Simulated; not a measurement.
# F6PdZn, BLYP: a self-consistent calculation at fixed positions

Program: an electronic-structure code (development build), plane waves with its own PAW datasets. The cell matches entry 1537400 of the Crystallography Open Database, at 1.050 times its volume per atom.

## Input

Lengths are in Å, energies in eV and positions fractional. Keys for the starting density, mixing and convergence are left out.

```yaml
crystal:
  lattice:
    - [2.515172, 4.356399, 0.0]
    - [-2.515172, 4.356399, 0.0]
    - [0.0, -2.904266, 4.637397]
  atoms:
    - { symbol: F, position: [0.244, 0.624, 0.775] }
    - { symbol: F, position: [0.907, 0.244, 0.775] }
    - { symbol: F, position: [0.624, 0.907, 0.775] }
    - { symbol: F, position: [0.756, 0.376, 0.225] }
    - { symbol: F, position: [0.093, 0.756, 0.225] }
    - { symbol: F, position: [0.376, 0.093, 0.225] }
    - { symbol: Pd, position: [0.0, 0.0, 0.0] }
    - { symbol: Zn, position: [0.5, 0.5, 0.5] }
kpoints:
  mp_grid: { grid: [4, 4, 4], shift: [0.0, 0.0, 0.5] }
magnetization:
  spin_polarized: false
scf:
  occupations: { method: gaussian, width: 0.0206 }
  lower_state_search: "off"
hamiltonian:
  pseudopotentials: { kind: paw }
  xc: blyp
basis:
  ecutwfc: 420
```

## Result

- Free energy: -15177.5928 eV per cell, -1897.1991 eV per atom (its zero depends on the PAW datasets)
- Energy extrapolated to zero smearing: -15177.5928 eV per cell
- Valence electrons: 72
- k-points at the start of the run: 12
- Spin: not polarised

Electrons near each atom are the smooth valence density's integral over a sphere (radii in Å: F 0.96, Pd 1.40, Zn 1.40). The spheres may overlap, only waves up to 11 Å⁻¹ are summed, and the values aren't ionic charges.

| Atom | Electrons |
|---|---|
| F 1 | 6.72 |
| F 2 | 6.72 |
| F 3 | 6.72 |
| F 4 | 6.72 |
| F 5 | 6.72 |
| F 6 | 6.72 |
| Pd 7 | 18.43 |
| Zn 8 | 11.10 |

Long-wave Fourier components of the smooth valence density, as its integral over the cell times exp(-iG·r), in electrons:

| h k l | d, Å | Re | Im |
|---|---|---|---|
| 0 0 1 | 4.637 | 10.5 | 0.00 |
| 0 1 0 | 4.157 | 6.15 | 0.00 |
| 1 0 0 | 4.157 | 6.15 | 0.00 |
| 1 1 -1 | 4.157 | 6.15 | 0.00 |
| 1 1 0 | 3.692 | 25.2 | 0.00 |
| 0 1 -1 | 3.692 | 25.2 | 0.00 |
| 1 0 -1 | 3.692 | 25.2 | 0.00 |
| 0 1 1 | 2.718 | 16.0 | 0.00 |
| 1 0 1 | 2.718 | 16.0 | 0.00 |
| 1 1 -2 | 2.718 | 16.0 | 0.00 |
| 1 2 -1 | 2.515 | 3.16 | 0.00 |
| 2 1 -1 | 2.515 | 3.16 | 0.00 |
| 1 -1 0 | 2.515 | 3.16 | 0.00 |
| 0 1 -2 | 2.345 | 1.04 | 0.00 |

This state isn't known to be the ground state.
